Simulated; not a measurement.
# Ru4Lu4, a composed functional: a self-consistent calculation at fixed positions

Program: an electronic-structure code (development build), plane waves with its own PAW datasets. The cell is strained, with displaced atoms. It was generated, and needn't be a real material.

## Input

Lengths are in Å, energies in eV and positions fractional. Keys for the starting density, mixing and convergence are left out.

```yaml
crystal:
  lattice:
    - [6.522383, 0.095544, -0.068687]
    - [0.095544, 6.750329, -0.331362]
    - [-0.034343, -0.165681, 3.305142]
  atoms:
    - { symbol: Ru, position: [0.263607, 0.25034, 0.522735] }
    - { symbol: Ru, position: [0.241975, 0.762668, 0.456362] }
    - { symbol: Ru, position: [0.747524, 0.250416, 0.493111] }
    - { symbol: Ru, position: [0.751844, 0.742564, 0.492835] }
    - { symbol: Lu, position: [0.997468, 0.008914, 0.038458] }
    - { symbol: Lu, position: [0.009347, 0.486972, 0.042238] }
    - { symbol: Lu, position: [0.494081, 0.994486, 0.976775] }
    - { symbol: Lu, position: [0.52833, 0.489886, 0.013658] }
kpoints:
  mp_grid: { grid: [3, 3, 6], shift: [0.5, 0.5, 0.0] }
magnetization:
  spin_polarized: false
scf:
  occupations: { method: fermi_dirac, width: 0.0666 }
  lower_state_search: "off"
hamiltonian:
  pseudopotentials: { kind: paw }
  xc:
    exchange: { pbe: { weight: 1.0, kappa: 0.747, mu: 0.2297 } }
    correlation: pbe
basis:
  ecutwfc: 420
```

## Result

- Free energy: -82518.0122 eV per cell, -10314.7515 eV per atom (its zero depends on the PAW datasets)
- Energy extrapolated to zero smearing: -82517.9492 eV per cell
- Valence electrons: 164
- k-points at the start of the run: 28
- Spin: not polarised

Electrons near each atom are the smooth valence density's integral over a sphere (radii in Å: Ru 1.40, Lu 1.40). The spheres may overlap, only waves up to 11 Å⁻¹ are summed, and the values aren't ionic charges.

| Atom | Electrons |
|---|---|
| Ru 1 | 15.22 |
| Ru 2 | 15.16 |
| Ru 3 | 15.29 |
| Ru 4 | 15.19 |
| Lu 5 | 23.22 |
| Lu 6 | 23.21 |
| Lu 7 | 23.21 |
| Lu 8 | 23.26 |

Long-wave Fourier components of the smooth valence density, as the integral over the cell of the density times exp(-iG·r), in electrons:

| h k l | d, Å | Re | Im |
|---|---|---|---|
| 0 1 0 | 6.723 | 0.48 | -3.87 |
| 1 0 0 | 6.519 | -0.23 | 2.28 |
| 1 1 0 | 4.745 | -0.04 | -4.80 |
| 1 -1 0 | 4.618 | -0.41 | -4.37 |
| 0 2 0 | 3.362 | 30.3 | 5.35 |
| 0 0 1 | 3.293 | 29.7 | -10.3 |
| 2 0 0 | 3.260 | 29.3 | -5.87 |
| 0 1 -1 | 3.079 | -3.55 | -6.73 |
| 1 2 0 | 3.022 | 2.78 | -0.85 |
| 2 1 0 | 2.965 | 2.46 | 6.84 |
| 1 0 -1 | 2.962 | 0.00 | 11.0 |
| 1 -2 0 | 2.955 | -1.80 | 3.92 |
| 1 0 1 | 2.917 | -0.43 | -8.61 |
| 2 -1 0 | 2.902 | -0.58 | 12.4 |

This state isn't known to be the ground state.
